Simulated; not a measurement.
# K2PtS2, PBE0: a self-consistent calculation at fixed positions

Program: an electronic-structure code (development build), plane waves with its own PAW datasets. The cell is strained, with displaced atoms. It was generated, and needn't be a real material.

## Input

Lengths are in Å, energies in eV and positions fractional. Keys for the starting density, mixing and convergence are left out.

```yaml
crystal:
  lattice:
    - [-0.049647, -0.014668, 3.434801]
    - [4.749103, -3.43478, 1.667074]
    - [4.781033, 3.411332, -1.796654]
  atoms:
    - { symbol: K, position: [0.473057, 0.677692, 0.70376] }
    - { symbol: K, position: [0.538619, 0.277652, 0.304162] }
    - { symbol: Pt, position: [0.0274, 0.999462, 0.004066] }
    - { symbol: S, position: [0.733863, 0.77824, 0.211454] }
    - { symbol: S, position: [0.308361, 0.208324, 0.799643] }
kpoints:
  mp_grid: { grid: [4, 2, 2], shift: [0, 0, 0] }
magnetization:
  spin_polarized: false
scf:
  occupations: { method: fermi_dirac }
hamiltonian:
  pseudopotentials: { kind: paw }
  xc: pbe0
basis:
  ecutwfc: 420
```

## Result

The hybrid ran on the mesh above. Its free energy and density were then corrected to a 6×3×3 mesh, by adding the change that a PBE run showed between the two meshes.

- Free energy: -17410.3509 eV per cell, -3482.0702 eV per atom (its zero depends on the PAW datasets)
- Valence electrons: 48
- k-points at the start of the run: 12
- Spin: not polarised

Electrons near each atom are the smooth valence density's integral over a sphere (radii in Å: K 1.40, Pt 1.40, S 1.32). The spheres may overlap, only waves up to 11 Å⁻¹ are summed, and the values aren't ionic charges.

| Atom | Electrons |
|---|---|
| K 1 | 7.87 |
| K 2 | 7.88 |
| Pt 3 | 17.60 |
| S 4 | 5.68 |
| S 5 | 5.76 |

Long-wave Fourier components of the smooth valence density, as the integral over the cell of the density times exp(-iG·r), in electrons:

| h k l | d, Å | Re | Im |
|---|---|---|---|
| 0 1 0 | 5.565 | 13.0 | -0.49 |
| 0 0 1 | 5.538 | 13.5 | -0.38 |
| 0 1 1 | 4.764 | 12.5 | -1.54 |
| 0 1 -1 | 3.416 | 17.4 | 1.76 |
| 1 0 -1 | 3.260 | 6.56 | -1.12 |
| 1 1 0 | 3.202 | 10.6 | -0.85 |
| 1 1 -1 | 3.079 | -0.33 | -2.82 |
| 1 0 0 | 3.057 | -0.27 | -1.38 |
| 0 2 1 | 2.885 | 18.7 | 1.82 |
| 0 1 2 | 2.874 | 19.6 | 0.17 |
| 0 2 0 | 2.783 | -1.37 | -2.39 |
| 0 0 2 | 2.769 | -1.38 | 0.14 |
| 1 0 -2 | 2.613 | 16.2 | -0.95 |
| 1 -1 -1 | 2.606 | 16.6 | -2.53 |

This state isn't known to be the ground state.
